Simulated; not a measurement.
# PdSc, a composed functional: a self-consistent calculation at fixed positions

Program: an electronic-structure code (development build), plane waves with its own PAW datasets. The cell is a known structure type with other elements put in, at an estimated volume. It was generated, and needn't be a real material.

## Input

Lengths are in Å, energies in eV and positions fractional. Keys for the starting density, mixing and convergence are left out.

```yaml
crystal:
  lattice:
    - [3.251594, 0.0, 0.0]
    - [0.0, 3.251594, 0.0]
    - [0.0, 0.0, 3.251594]
  atoms:
    - { symbol: Pd, position: [0.0, 0.0, 0.0] }
    - { symbol: Sc, position: [0.5, 0.5, 0.5] }
kpoints:
  mp_grid: { grid: [3, 3, 3], shift: [0, 0, 0] }
magnetization:
  spin_polarized: false
scf:
  occupations: { method: fermi_dirac }
hamiltonian:
  pseudopotentials: { kind: paw }
  xc:
    exchange: pbe
    correlation: pbe
    exx: { coeff: 0.219, omega: 0.313 }
basis:
  ecutwfc: 420
```

## Result

The hybrid ran on the mesh above. Its free energy and density were then corrected to a 6×6×6 mesh, by adding the change that a PBE run showed between the two meshes.

- Free energy: -9112.8387 eV per cell, -4556.4193 eV per atom (its zero depends on the PAW datasets)
- Valence electrons: 29
- k-points at the start of the run: 4
- Spin: not polarised

Electrons near each atom are the smooth valence density's integral over a sphere (radii in Å: Pd 1.40, Sc 1.40). The spheres may overlap, only waves up to 11 Å⁻¹ are summed, and the values aren't ionic charges.

| Atom | Electrons |
|---|---|
| Pd 1 | 17.49 |
| Sc 2 | 9.58 |

Long-wave Fourier components of the smooth valence density, as its integral over the cell times exp(-iG·r), in electrons:

| h k l | d, Å | Re | Im |
|---|---|---|---|
| 0 0 1 | 3.252 | 5.75 | 0.00 |
| 0 1 0 | 3.252 | 5.75 | 0.00 |
| 1 0 0 | 3.252 | 5.75 | 0.00 |
| 0 1 1 | 2.299 | 13.7 | 0.00 |
| 0 1 -1 | 2.299 | 13.7 | 0.00 |
| 1 0 1 | 2.299 | 13.7 | 0.00 |
| 1 0 -1 | 2.299 | 13.7 | 0.00 |
| 1 1 0 | 2.299 | 13.7 | 0.00 |
| 1 -1 0 | 2.299 | 13.7 | 0.00 |
| 1 1 1 | 1.877 | 2.86 | 0.00 |
| 1 1 -1 | 1.877 | 2.86 | 0.00 |
| 1 -1 1 | 1.877 | 2.86 | 0.00 |
| 1 -1 -1 | 1.877 | 2.86 | 0.00 |
| 0 0 2 | 1.626 | 7.87 | 0.00 |

This state isn't known to be the ground state.
